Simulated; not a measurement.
# F6I2, a composed functional: a self-consistent calculation at fixed positions

Program: an electronic-structure code (development build), plane waves with its own PAW datasets. The cell is a known structure type with other elements put in, then strained and with its atoms displaced. It was generated, and needn't be a real material.

## Input

Lengths are in Å, energies in eV and positions fractional. Keys for the starting density, mixing and convergence are left out.

```yaml
crystal:
  lattice:
    - [2.800652, 3.774518, 0.081064]
    - [2.767156, -3.750147, -0.042595]
    - [-0.047944, -0.112131, -6.748259]
  atoms:
    - { symbol: F, position: [0.168543, 0.926092, 0.049448] }
    - { symbol: F, position: [0.867773, 0.139045, 0.530059] }
    - { symbol: F, position: [0.54976, 0.42906, 0.802613] }
    - { symbol: F, position: [0.46954, 0.562586, 0.270751] }
    - { symbol: F, position: [0.209486, 0.745322, 0.704411] }
    - { symbol: F, position: [0.724562, 0.216419, 0.183487] }
    - { symbol: I, position: [0.338265, 0.667093, 0.918145] }
    - { symbol: I, position: [0.600282, 0.315002, 0.416027] }
kpoints:
  mp_grid: { grid: [4, 4, 3], shift: [0.5, 0.5, 0.0] }
magnetization:
  spin_polarized: false
scf:
  occupations: { method: fermi_dirac }
  lower_state_search: "off"
hamiltonian:
  pseudopotentials: { kind: paw }
  xc:
    exchange: { pbe: { weight: 1.0, kappa: 0.737, mu: 0.2453 } }
    correlation: lda
basis:
  ecutwfc: 420
```

## Result

- Free energy: -20096.4027 eV per cell, -2512.0503 eV per atom (its zero depends on the PAW datasets)
- Energy extrapolated to zero smearing: -20096.4027 eV per cell
- Valence electrons: 76
- k-points at the start of the run: 24
- Spin: not polarised

Electrons near each atom are the smooth valence density's integral over a sphere (radii in Å: F 0.96, I 1.40). The spheres may overlap, only waves up to 11 Å⁻¹ are summed, and the values aren't ionic charges.

| Atom | Electrons |
|---|---|
| F 1 | 6.78 |
| F 2 | 6.81 |
| F 3 | 6.79 |
| F 4 | 6.92 |
| F 5 | 6.98 |
| F 6 | 6.80 |
| I 7 | 16.52 |
| I 8 | 16.29 |

Long-wave Fourier components of the smooth valence density, as its integral over the cell times exp(-iG·r), in electrons:

| h k l | d, Å | Re | Im |
|---|---|---|---|
| 0 0 1 | 6.745 | 2.09 | -0.96 |
| 1 0 0 | 4.493 | -21.2 | -3.19 |
| 0 1 0 | 4.457 | -12.0 | -2.84 |
| 1 0 -1 | 3.794 | -14.1 | -23.5 |
| 1 -1 0 | 3.761 | -10.9 | -3.04 |
| 0 1 1 | 3.733 | -15.0 | 17.3 |
| 0 1 -1 | 3.704 | 14.6 | 22.1 |
| 1 0 1 | 3.687 | 13.3 | -14.7 |
| 0 0 2 | 3.373 | 2.66 | 11.0 |
| 1 -1 -1 | 3.332 | 2.99 | 7.85 |
| 1 -1 1 | 3.240 | -5.77 | 2.85 |
| 1 1 0 | 2.784 | 46.5 | 4.07 |
| 1 0 -2 | 2.738 | 6.23 | 16.9 |
| 0 1 2 | 2.700 | 10.5 | -18.6 |

This state isn't known to be the ground state.
